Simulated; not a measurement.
# Hg2Pr2Cs2Se6, r2SCAN: a self-consistent calculation at fixed positions

Program: an electronic-structure code (development build), plane waves with its own PAW datasets. The cell is strained, with displaced atoms. It was generated, and needn't be a real material.

## Input

Lengths are in Å, energies in eV and positions fractional. Keys for the starting density, mixing and convergence are left out.

```yaml
crystal:
  lattice:
    - [4.428724, 0.030078, -0.045637]
    - [2.159801, -7.953517, -0.083835]
    - [0.118275, -0.087174, -11.151136]
  atoms:
    - { symbol: Hg, position: [0.373133, 0.081516, 0.75565] }
    - { symbol: Hg, position: [0.537452, 0.943615, 0.243566] }
    - { symbol: Pr, position: [0.956296, 0.028154, 0.988601] }
    - { symbol: Pr, position: [0.031628, 0.962971, 0.507103] }
    - { symbol: Cs, position: [0.705923, 0.505277, 0.767358] }
    - { symbol: Cs, position: [0.292029, 0.463591, 0.251976] }
    - { symbol: Se, position: [0.388231, 0.286757, 0.958338] }
    - { symbol: Se, position: [0.676749, 0.729253, 0.482981] }
    - { symbol: Se, position: [0.575806, 0.735903, 0.029371] }
    - { symbol: Se, position: [0.382165, 0.208322, 0.562025] }
    - { symbol: Se, position: [0.050009, 0.843126, 0.743741] }
    - { symbol: Se, position: [0.912886, 0.123025, 0.238214] }
kpoints:
  mp_grid: { grid: [4, 3, 2], shift: [0.0, 0.5, 0.5] }
magnetization:
  spin_polarized: false
scf:
  occupations: { method: fermi_dirac }
  lower_state_search: standard
hamiltonian:
  pseudopotentials: { kind: paw }
  xc: r2scan
basis:
  ecutwfc: 500
```

## Result

- Free energy: -85806.1860 eV per cell, -7150.5155 eV per atom (its zero depends on the PAW datasets)
- Energy extrapolated to zero smearing: -85805.8514 eV per cell
- Valence electrons: 180
- k-points at the start of the run: 12
- Spin: not polarised

Electrons near each atom are the smooth valence density's integral over a sphere (radii in Å: Hg 1.40, Pr 1.40, Cs 1.40, Se 1.40). The spheres may overlap, only waves up to 11 Å⁻¹ are summed, and the values aren't ionic charges.

| Atom | Electrons |
|---|---|
| Hg 1 | 18.68 |
| Hg 2 | 18.56 |
| Pr 3 | 10.31 |
| Pr 4 | 10.36 |
| Cs 5 | 6.70 |
| Cs 6 | 6.68 |
| Se 7 | 15.01 |
| Se 8 | 15.01 |
| Se 9 | 14.90 |
| Se 10 | 15.18 |
| Se 11 | 15.06 |
| Se 12 | 15.14 |

Long-wave Fourier components of the smooth valence density, as the integral over the cell of the density times exp(-iG·r), in electrons:

| h k l | d, Å | Re | Im |
|---|---|---|---|
| 0 0 1 | 11.148 | 3.24 | 6.84 |
| 0 1 0 | 7.967 | 56.9 | -0.57 |
| 0 1 1 | 6.531 | -0.92 | -7.72 |
| 0 1 -1 | 6.434 | -9.11 | -4.75 |
| 0 0 2 | 5.574 | -5.70 | -6.41 |
| 0 1 2 | 4.601 | -21.4 | -0.10 |
| 0 1 -2 | 4.534 | -22.1 | 13.8 |
| 1 0 0 | 4.281 | -26.5 | -3.69 |
| 1 1 0 | 4.251 | -22.7 | -0.52 |
| 1 0 1 | 4.019 | 16.4 | 1.72 |
| 1 1 1 | 4.005 | 1.92 | -4.30 |
| 0 2 0 | 3.984 | -9.95 | -7.70 |
| 1 0 -1 | 3.975 | -30.6 | -3.92 |
| 1 1 -1 | 3.940 | 17.4 | 2.87 |

This state isn't known to be the ground state. Spin polarisation was switched off, and a magnetic state may lie much lower.
